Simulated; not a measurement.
# Ba2Mo2O8, PBE: a self-consistent calculation at fixed positions

Program: an electronic-structure code (development build), plane waves with its own PAW datasets. The cell is disordered. It was generated, and needn't be a real material.

## Input

Lengths are in Å, energies in eV and positions fractional. Keys for the starting density, mixing and convergence are left out.

```yaml
crystal:
  lattice:
    - [5.70162, 0.398683, -0.606007]
    - [0.971117, 4.853438, -1.260471]
    - [0.112801, 1.352145, 7.000203]
  atoms:
    - { symbol: Ba, position: [0.981237, 0.971178, 0.46452] }
    - { symbol: Ba, position: [0.370456, 0.128272, 0.083114] }
    - { symbol: Mo, position: [0.605426, 0.578239, 0.344173] }
    - { symbol: Mo, position: [0.924707, 0.704591, 0.023515] }
    - { symbol: O, position: [0.32971, 0.483224, 0.551477] }
    - { symbol: O, position: [0.852484, 0.10046, 0.837445] }
    - { symbol: O, position: [0.202346, 0.652881, 0.771079] }
    - { symbol: O, position: [0.416227, 0.120876, 0.475794] }
    - { symbol: O, position: [0.87435, 0.517515, 0.62616] }
    - { symbol: O, position: [0.543, 0.307901, 0.739439] }
    - { symbol: O, position: [0.86311, 0.185191, 0.094711] }
    - { symbol: O, position: [0.437566, 0.968321, 0.70482] }
kpoints:
  mp_grid: { grid: [3, 4, 3], shift: [0.5, 0.0, 0.0] }
magnetization:
  spin_polarized: false
scf:
  occupations: { method: fermi_dirac }
  lower_state_search: "off"
hamiltonian:
  pseudopotentials: { kind: paw }
  xc: pbe
basis:
  ecutwfc: 420
```

## Result

- Free energy: -26324.3398 eV per cell, -2193.6950 eV per atom (its zero depends on the PAW datasets)
- Energy extrapolated to zero smearing: -26324.0777 eV per cell
- Valence electrons: 96
- k-points at the start of the run: 19
- Spin: not polarised

Electrons near each atom are the smooth valence density's integral over a sphere (radii in Å: Ba 1.40, Mo 1.40, O 0.95). The spheres may overlap, only waves up to 11 Å⁻¹ are summed, and the values aren't ionic charges.

| Atom | Electrons |
|---|---|
| Ba 1 | 7.39 |
| Ba 2 | 7.39 |
| Mo 3 | 12.10 |
| Mo 4 | 12.06 |
| O 5 | 5.33 |
| O 6 | 5.32 |
| O 7 | 5.31 |
| O 8 | 5.36 |
| O 9 | 5.32 |
| O 10 | 5.22 |
| O 11 | 5.41 |
| O 12 | 5.26 |

Long-wave Fourier components of the smooth valence density, as its integral over the cell times exp(-iG·r), in electrons:

| h k l | d, Å | Re | Im |
|---|---|---|---|
| 0 0 1 | 7.105 | -4.18 | 5.76 |
| 1 0 0 | 5.507 | -1.92 | 7.07 |
| 0 1 0 | 4.899 | -1.99 | 0.99 |
| 1 0 -1 | 4.486 | 8.27 | 4.83 |
| 1 1 0 | 4.300 | 1.56 | 7.54 |
| 1 0 1 | 4.230 | 21.2 | 7.46 |
| 0 1 -1 | 4.110 | 4.66 | -0.06 |
| 0 1 1 | 3.960 | 9.24 | 2.43 |
| 1 1 -1 | 3.821 | 8.07 | 6.28 |
| 0 0 2 | 3.553 | 5.72 | -4.75 |
| 1 1 1 | 3.551 | -14.4 | 8.24 |
| 1 -1 0 | 3.241 | 1.91 | -13.1 |
| 1 0 -2 | 3.071 | 15.5 | 3.91 |
| 1 -1 -1 | 2.959 | -4.95 | 14.8 |

This state isn't known to be the ground state.
